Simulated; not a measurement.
# MgLiSnAg, a composed functional: a self-consistent calculation at fixed positions

Program: an electronic-structure code (development build), plane waves with its own PAW datasets. The cell is a known structure type with other elements put in, at an estimated volume, with no exact symmetry. It was generated, and needn't be a real material.

## Input

Lengths are in Å, energies in eV and positions fractional. Keys for the starting density, mixing and convergence are left out.

```yaml
crystal:
  lattice:
    - [-0.00360799, 3.33635496, 3.15554349]
    - [3.15335218, 0.09155174, 3.06038476]
    - [3.24613416, 3.33397721, -0.00122925]
  atoms:
    - { symbol: Mg, position: [0.475856, 0.455064, 0.536729] }
    - { symbol: Li, position: [0.697044, 0.766385, 0.775025] }
    - { symbol: Sn, position: [0.9588, 0.062496, 0.959466] }
    - { symbol: Ag, position: [0.195125, 0.251561, 0.278052] }
kpoints:
  mp_grid: { grid: [5, 5, 5], shift: [0.0, 0.5, 0.5] }
magnetization:
  spin_polarized: false
scf:
  occupations: { method: fermi_dirac }
  lower_state_search: "off"
hamiltonian:
  pseudopotentials: { kind: paw }
  xc: { exchange: { slater: 0.74, rpbe: 0.26 }, correlation: pbesol }
basis:
  ecutwfc: 420
```

## Result

- Free energy: -15453.9713 eV per cell, -3863.4928 eV per atom (its zero depends on the PAW datasets)
- Energy extrapolated to zero smearing: -15453.9601 eV per cell
- Valence electrons: 46
- k-points at the start of the run: 63
- Spin: not polarised

Electrons near each atom are the smooth valence density's integral over a sphere (radii in Å: Mg 1.40, Li 1.40, Sn 1.40, Ag 1.40). The spheres may overlap, only waves up to 11 Å⁻¹ are summed, and the values aren't ionic charges.

| Atom | Electrons |
|---|---|
| Mg 1 | 9.10 |
| Li 2 | 3.00 |
| Sn 3 | 12.51 |
| Ag 4 | 18.32 |

Long-wave Fourier components of the smooth valence density, as its integral over the cell times exp(-iG·r), in electrons:

| h k l | d, Å | Re | Im |
|---|---|---|---|
| 1 0 0 | 3.733 | 5.88 | -10.3 |
| 0 0 1 | 3.726 | -0.39 | -7.91 |
| 1 1 1 | 3.721 | -0.14 | 11.7 |
| 0 1 0 | 3.584 | 1.41 | -17.8 |
| 1 0 1 | 3.287 | -0.12 | 1.17 |
| 0 1 1 | 3.200 | 1.00 | 2.13 |
| 1 1 0 | 3.107 | 0.82 | -2.79 |
| 1 1 2 | 2.326 | 23.6 | 1.79 |
| 2 1 1 | 2.292 | 21.5 | 9.77 |
| 1 0 -1 | 2.264 | 21.5 | 7.88 |
| 1 -1 0 | 2.261 | 21.3 | 6.85 |
| 0 1 -1 | 2.225 | 20.9 | 1.11 |
| 1 2 1 | 2.195 | 21.7 | 2.61 |
| 2 1 2 | 1.993 | 0.74 | -4.01 |

This state isn't known to be the ground state.
